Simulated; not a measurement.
# CH2F2, a composed functional: a self-consistent calculation at fixed positions

Program: an electronic-structure code (development build), plane waves with its own PAW datasets. The system is an isolated atom, molecule or cluster in a periodic box.

## Input

Lengths are in Å, energies in eV and positions fractional. Keys for the starting density, mixing and convergence are left out.

```yaml
crystal:
  lattice:
    - [13.166529, 0.0, 0.0]
    - [0.0, 13.698348, 0.0]
    - [0.0, 0.0, 13.323409]
  atoms:
    - { symbol: C, position: [0.514584337, 0.514030197, 0.461257272] }
    - { symbol: H, position: [0.437502093, 0.52200045, 0.437042479] }
    - { symbol: H, position: [0.556730453, 0.579483322, 0.440947224] }
    - { symbol: F, position: [0.562497907, 0.420516678, 0.432350614] }
    - { symbol: F, position: [0.507341846, 0.520216524, 0.567649386] }
kpoints:
  mp_grid: { grid: [1, 1, 1], shift: [0.0, 0.0, 0.0] }
magnetization:
  spin_polarized: false
scf:
  occupations: { method: fermi_dirac }
  lower_state_search: "off"
hamiltonian:
  pseudopotentials: { kind: paw }
  xc:
    exchange: { pbe: { weight: 1.0, kappa: 0.587, mu: 0.2109 } }
    correlation: lyp
total_charge: 1
basis:
  ecutwfc: 420
```

## Result

- Free energy: -1883.2381 eV per cell, -376.6476 eV per atom (its zero depends on the PAW datasets)
- Energy extrapolated to zero smearing: -1883.1685 eV per cell
- Valence electrons: 19
- k-points at the start of the run: 1
- Spin: not polarised

Electrons near each atom are the smooth valence density's integral over a sphere (radii in Å: C 1.06, H 0.66, F 0.96). The spheres may overlap, only waves up to 11 Å⁻¹ are summed, and the values aren't ionic charges.

| Atom | Electrons |
|---|---|
| C 1 | 4.55 |
| H 2 | 0.81 |
| H 3 | 0.78 |
| F 4 | 6.53 |
| F 5 | 6.58 |

Long-wave Fourier components of the smooth valence density, as its integral over the cell times exp(-iG·r), in electrons:

| h k l | d, Å | Re | Im |
|---|---|---|---|
| 0 1 0 | 13.698 | -17.7 | -1.63 |
| 0 0 1 | 13.323 | -17.2 | -1.41 |
| 1 0 0 | 13.166 | -18.0 | 3.22 |
| 0 1 1 | 9.551 | 14.6 | 2.48 |
| 0 1 -1 | 9.551 | 17.5 | 0.41 |
| 1 1 0 | 9.493 | 17.9 | -1.44 |
| 1 -1 0 | 9.493 | 15.7 | -4.23 |
| 1 0 1 | 9.365 | 17.4 | -1.77 |
| 1 0 -1 | 9.365 | 15.4 | -4.04 |
| 1 1 1 | 7.731 | -15.8 | 0.05 |
| 1 1 -1 | 7.731 | -16.7 | 2.60 |
| 1 -1 1 | 7.731 | -16.5 | 3.47 |
| 1 -1 -1 | 7.731 | -12.1 | 4.10 |
| 0 2 0 | 6.849 | 14.2 | 2.49 |

This state isn't known to be the ground state.
